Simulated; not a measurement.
# YH2, a composed functional: a self-consistent calculation at fixed positions

Program: an electronic-structure code (development build), plane waves with its own PAW datasets. The cell is strained, with displaced atoms. It was generated, and needn't be a real material.

## Input

Lengths are in Å, energies in eV and positions fractional. Keys for the starting density, mixing and convergence are left out.

```yaml
crystal:
  lattice:
    - [0.00525, 2.578553, 2.491804]
    - [2.671135, -0.025962, 2.523016]
    - [2.700578, 2.639208, -0.055405]
  atoms:
    - { symbol: "Y", position: [0.981991, 0.002752, 0.009244] }
    - { symbol: H, position: [0.249317, 0.231065, 0.260418] }
    - { symbol: H, position: [0.745802, 0.75272, 0.753154] }
kpoints:
  mp_grid: { grid: [6, 6, 6], shift: [0.0, 0.5, 0.0] }
magnetization:
  spin_polarized: false
scf:
  occupations: { method: fermi_dirac, width: 0.0162 }
  lower_state_search: "off"
hamiltonian:
  pseudopotentials: { kind: paw }
  xc:
    exchange: { pbe: { weight: 1.0, kappa: 1.006, mu: 0.2502 } }
    correlation: pbesol
basis:
  ecutwfc: 420
```

## Result

- Free energy: -3912.2108 eV per cell, -1304.0703 eV per atom (its zero depends on the PAW datasets)
- Energy extrapolated to zero smearing: -3912.2102 eV per cell
- Valence electrons: 13
- k-points at the start of the run: 108
- Spin: not polarised

Electrons near each atom are the smooth valence density's integral over a sphere (radii in Å: Y 1.40, H 0.66). The spheres may overlap, only waves up to 11 Å⁻¹ are summed, and the values aren't ionic charges.

| Atom | Electrons |
|---|---|
| Y 1 | 8.89 |
| H 2 | 0.70 |
| H 3 | 0.70 |

Long-wave Fourier components of the smooth valence density, as the integral over the cell of the density times exp(-iG·r), in electrons:

| h k l | d, Å | Re | Im |
|---|---|---|---|
| 0 0 1 | 3.072 | 5.32 | -0.31 |
| 0 1 0 | 3.027 | 5.38 | -0.09 |
| 1 1 1 | 2.984 | 5.12 | 0.19 |
| 1 0 0 | 2.977 | 5.11 | 0.58 |
| 0 1 1 | 2.683 | 3.19 | -0.36 |
| 1 0 1 | 2.621 | 3.09 | 0.29 |
| 1 1 0 | 2.534 | 2.93 | 0.32 |
| 1 1 2 | 1.887 | 3.45 | -0.07 |
| 1 -1 0 | 1.863 | 3.33 | 0.28 |
| 0 1 -1 | 1.853 | 3.32 | 0.18 |
| 1 0 -1 | 1.851 | 3.27 | 0.46 |
| 1 2 1 | 1.834 | 3.23 | 0.12 |
| 2 1 1 | 1.792 | 3.04 | 0.37 |
| 0 1 2 | 1.621 | 1.63 | -0.22 |

This state isn't known to be the ground state.
